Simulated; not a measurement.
# OsO2K2Cl4, PBE: a self-consistent calculation at fixed positions

Program: an electronic-structure code (development build), plane waves with its own PAW datasets. The cell is strained, with displaced atoms. It was generated, and needn't be a real material.

## Input

Lengths are in Å, energies in eV and positions fractional. Keys for the starting density, mixing and convergence are left out.

```yaml
crystal:
  lattice:
    - [-3.65441, 3.739979, 4.53428]
    - [3.548423, -3.701265, 4.418685]
    - [3.572418, 3.619273, -4.503353]
  atoms:
    - { symbol: Os, position: [0.00419, 0.00105, 0.998633] }
    - { symbol: O, position: [0.210753, 0.210682, 0.997057] }
    - { symbol: O, position: [0.787561, 0.778199, 0.992524] }
    - { symbol: K, position: [0.739951, 0.251215, 0.498801] }
    - { symbol: K, position: [0.251287, 0.748542, 0.501406] }
    - { symbol: Cl, position: [0.229462, 0.228644, 0.4635] }
    - { symbol: Cl, position: [0.228861, 0.764991, 0.9993] }
    - { symbol: Cl, position: [0.760994, 0.774733, 0.542741] }
    - { symbol: Cl, position: [0.7762, 0.234044, 0.011442] }
kpoints:
  mp_grid: { grid: [3, 3, 4], shift: [0.5, 0.0, 0.0] }
magnetization:
  spin_polarized: false
scf:
  occupations: { method: fermi_dirac, width: 0.0141 }
  lower_state_search: "off"
hamiltonian:
  pseudopotentials: { kind: paw }
  xc: pbe
basis:
  ecutwfc: 420
```

## Result

- Free energy: -19918.7808 eV per cell, -2213.1979 eV per atom (its zero depends on the PAW datasets)
- Energy extrapolated to zero smearing: -19918.7808 eV per cell
- Valence electrons: 74
- k-points at the start of the run: 19
- Spin: not polarised

Electrons near each atom are the smooth valence density's integral over a sphere (radii in Å: Os 1.40, O 0.95, K 1.40, Cl 1.28). The spheres may overlap, only waves up to 11 Å⁻¹ are summed, and the values aren't ionic charges.

| Atom | Electrons |
|---|---|
| Os 1 | 15.13 |
| O 2 | 5.50 |
| O 3 | 5.46 |
| K 4 | 7.78 |
| K 5 | 7.78 |
| Cl 6 | 6.26 |
| Cl 7 | 6.24 |
| Cl 8 | 6.28 |
| Cl 9 | 6.24 |

Long-wave Fourier components of the smooth valence density, as its integral over the cell times exp(-iG·r), in electrons:

| h k l | d, Å | Re | Im |
|---|---|---|---|
| 1 0 0 | 5.707 | 18.2 | -0.32 |
| 0 1 -1 | 5.661 | 18.6 | -0.09 |
| 1 0 -1 | 5.636 | 19.3 | -0.38 |
| 0 1 0 | 5.508 | 18.0 | 0.00 |
| 1 -1 0 | 5.174 | 9.96 | -0.30 |
| 0 0 1 | 5.059 | 9.88 | 0.31 |
| 1 1 -1 | 4.475 | 10.0 | -0.33 |
| 1 -1 1 | 3.679 | 14.8 | 0.49 |
| 1 -1 -1 | 3.559 | 14.7 | -1.21 |
| 2 0 -1 | 3.424 | 12.9 | 0.83 |
| 1 1 -2 | 3.371 | 12.7 | 0.02 |
| 0 2 -1 | 3.347 | 12.5 | -0.83 |
| 1 1 0 | 3.334 | 12.5 | -0.60 |
| 2 -1 0 | 3.114 | 9.87 | -0.29 |

This state isn't known to be the ground state.
